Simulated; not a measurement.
# PbSr3O, r2SCAN: a self-consistent calculation at fixed positions

Program: an electronic-structure code (development build), plane waves with its own PAW datasets. The cell is a slab in vacuum. It was generated, and needn't be a real material.

## Input

Lengths are in Å, energies in eV and positions fractional. Keys for the starting density, mixing and convergence are left out.

```yaml
crystal:
  lattice:
    - [5.253872, 0.0, 0.0]
    - [0.054109, 7.407194, 0.0]
    - [0.0, 0.0, 15.203678]
  atoms:
    - { symbol: Pb, position: [0.510035, 0.428211, 0.049183] }
    - { symbol: Sr, position: [0.982269, 0.145511, 0.187989] }
    - { symbol: Sr, position: [0.038073, 0.666006, 0.181945] }
    - { symbol: Sr, position: [0.52304, 0.869287, 0.054491] }
    - { symbol: O, position: [0.021484, 0.842422, 0.054807] }
kpoints:
  mp_grid: { grid: [4, 3, 1], shift: [0.0, 0.0, 0.0] }
magnetization:
  spin_polarized: false
scf:
  occupations: { method: fermi_dirac }
  lower_state_search: "off"
hamiltonian:
  pseudopotentials: { kind: paw }
  xc: r2scan
basis:
  ecutwfc: 500
```

## Result

- Free energy: -23154.9326 eV per cell, -4630.9865 eV per atom (its zero depends on the PAW datasets)
- Energy extrapolated to zero smearing: -23154.8521 eV per cell
- Valence electrons: 50
- k-points at the start of the run: 7
- Spin: not polarised

Electrons near each atom are the smooth valence density's integral over a sphere (radii in Å: Pb 1.40, Sr 1.40, O 0.95). The spheres may overlap, only waves up to 11 Å⁻¹ are summed, and the values aren't ionic charges.

| Atom | Electrons |
|---|---|
| Pb 1 | 11.97 |
| Sr 2 | 7.93 |
| Sr 3 | 8.07 |
| Sr 4 | 7.99 |
| O 5 | 5.55 |

Long-wave Fourier components of the smooth valence density, as the integral over the cell of the density times exp(-iG·r), in electrons:

| h k l | d, Å | Re | Im |
|---|---|---|---|
| 0 0 1 | 15.204 | 35.4 | -26.9 |
| 0 0 2 | 7.602 | 9.90 | -29.0 |
| 0 1 0 | 7.407 | -1.53 | 6.24 |
| 0 1 1 | 6.659 | 0.40 | 5.08 |
| 0 1 -1 | 6.659 | -4.73 | 5.99 |
| 0 1 2 | 5.305 | 1.59 | 4.18 |
| 0 1 -2 | 5.305 | -7.01 | 3.30 |
| 1 0 0 | 5.254 | 1.33 | 0.07 |
| 0 0 3 | 5.068 | -0.40 | -15.2 |
| 1 0 1 | 4.966 | -6.43 | -7.98 |
| 1 0 -1 | 4.966 | -5.49 | 8.92 |
| 1 0 2 | 4.322 | -17.3 | -1.56 |
| 1 0 -2 | 4.322 | -17.0 | 3.80 |
| 1 1 0 | 4.300 | 10.6 | 5.64 |

This state isn't known to be the ground state.
